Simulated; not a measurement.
# TeZn, PBE: a self-consistent calculation at fixed positions

Program: an electronic-structure code (development build), plane waves with its own PAW datasets. The cell is a crystal's, with a point defect. It was generated, and needn't be a real material.

## Input

Lengths are in Å, energies in eV and positions fractional. Keys for the starting density, mixing and convergence are left out.

```yaml
crystal:
  lattice:
    - [-0.010174, 3.052559, 2.985404]
    - [3.040482, 0.013513, 2.961717]
    - [3.065032, 3.053422, -0.011037]
  atoms:
    - { symbol: Te, position: [0.970318, 0.038068, 0.007115] }
    - { symbol: Zn, position: [0.207174, 0.202414, 0.281323] }
kpoints:
  mp_grid: { grid: [5, 5, 5], shift: [0.0, 0.5, 0.5] }
magnetization:
  spin_polarized: false
scf:
  occupations: { method: fermi_dirac }
  lower_state_search: "off"
hamiltonian:
  pseudopotentials: { kind: paw }
  xc: pbe
basis:
  ecutwfc: 420
```

## Result

- Free energy: -10299.5864 eV per cell, -5149.7932 eV per atom (its zero depends on the PAW datasets)
- Energy extrapolated to zero smearing: -10299.5864 eV per cell
- Valence electrons: 28
- k-points at the start of the run: 63
- Spin: not polarised

Electrons near each atom are the smooth valence density's integral over a sphere (radii in Å: Te 1.40, Zn 1.40). The spheres may overlap, only waves up to 11 Å⁻¹ are summed, and the values aren't ionic charges.

| Atom | Electrons |
|---|---|
| Te 1 | 14.27 |
| Zn 2 | 11.36 |

Long-wave Fourier components of the smooth valence density, as its integral over the cell times exp(-iG·r), in electrons:

| h k l | d, Å | Re | Im |
|---|---|---|---|
| 0 0 1 | 3.509 | 8.89 | -9.40 |
| 1 0 0 | 3.508 | 12.9 | -6.79 |
| 1 1 1 | 3.492 | 7.31 | 7.41 |
| 0 1 0 | 3.472 | 12.9 | -11.1 |
| 0 1 1 | 3.058 | 0.73 | -3.55 |
| 1 0 1 | 3.046 | 0.98 | 0.73 |
| 1 1 0 | 2.979 | 2.27 | -5.01 |
| 1 1 2 | 2.163 | 13.2 | 0.26 |
| 1 -1 0 | 2.153 | 12.8 | 2.50 |
| 1 0 -1 | 2.146 | 12.4 | 4.54 |
| 2 1 1 | 2.134 | 11.8 | 4.61 |
| 0 1 -1 | 2.125 | 12.2 | 1.97 |
| 1 2 1 | 2.122 | 11.3 | 2.07 |
| 0 1 2 | 1.846 | 5.55 | 4.14 |

This state isn't known to be the ground state.
